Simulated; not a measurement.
# Au2ZrIn, a composed functional: a self-consistent calculation at fixed positions

Program: an electronic-structure code (development build), plane waves with its own PAW datasets. The cell is a known structure type with other elements put in, at an estimated volume, with no exact symmetry. It was generated, and needn't be a real material.

## Input

Lengths are in Å, energies in eV and positions fractional. Keys for the starting density, mixing and convergence are left out.

```yaml
crystal:
  lattice:
    - [0.00276901, 3.27044003, 3.27118955]
    - [3.27241832, 0.00122877, 3.27272978]
    - [3.2728192, 3.27238014, 0.00082889]
  atoms:
    - { symbol: Au, position: [0.289616, 0.248855, 0.230261] }
    - { symbol: Au, position: [0.737187, 0.781611, 0.75163] }
    - { symbol: Zr, position: [0.9759, 0.00753, 0.021309] }
    - { symbol: In, position: [0.514566, 0.503036, 0.438925] }
kpoints:
  mp_grid: { grid: [3, 3, 3], shift: [0, 0, 0] }
magnetization:
  spin_polarized: false
scf:
  occupations: { method: fermi_dirac, width: 0.1332 }
hamiltonian:
  pseudopotentials: { kind: paw }
  xc:
    exchange: hjs_pbesol
    correlation: pbesol
    exx: { coeff: 0.311, omega: 0.231 }
basis:
  ecutwfc: 420
```

## Result

The hybrid ran on the mesh above. Its free energy and density were then corrected to a 5×5×5 mesh, by adding the change that a PBEsol run showed between the two meshes.

- Free energy: -35818.8593 eV per cell, -8954.7148 eV per atom (its zero depends on the PAW datasets)
- Valence electrons: 63
- k-points at the start of the run: 14
- Spin: not polarised

Electrons near each atom are the smooth valence density's integral over a sphere (radii in Å: Au 1.40, Zr 1.40, In 1.40). The spheres may overlap, only waves up to 11 Å⁻¹ are summed, and the values aren't ionic charges.

| Atom | Electrons |
|---|---|
| Au 1 | 18.19 |
| Au 2 | 18.18 |
| Zr 3 | 10.12 |
| In 4 | 11.77 |

Long-wave Fourier components of the smooth valence density, as its integral over the cell times exp(-iG·r), in electrons:

| h k l | d, Å | Re | Im |
|---|---|---|---|
| 1 1 1 | 3.779 | -1.42 | -2.64 |
| 0 0 1 | 3.778 | 0.84 | -4.28 |
| 0 1 0 | 3.777 | 1.22 | -0.44 |
| 1 0 0 | 3.775 | -6.19 | 2.35 |
| 1 1 0 | 3.272 | -10.3 | 4.33 |
| 0 1 1 | 3.271 | -10.9 | 2.68 |
| 1 0 1 | 3.271 | -10.9 | 3.16 |
| 1 1 2 | 2.314 | 26.0 | 1.68 |
| 1 2 1 | 2.314 | 26.6 | -2.67 |
| 0 1 -1 | 2.313 | 26.7 | -4.57 |
| 2 1 1 | 2.313 | 26.6 | -2.07 |
| 1 0 -1 | 2.312 | 25.9 | -3.91 |
| 1 -1 0 | 2.312 | 26.6 | 0.56 |
| 1 2 2 | 1.974 | 1.65 | -3.81 |

This state isn't known to be the ground state.
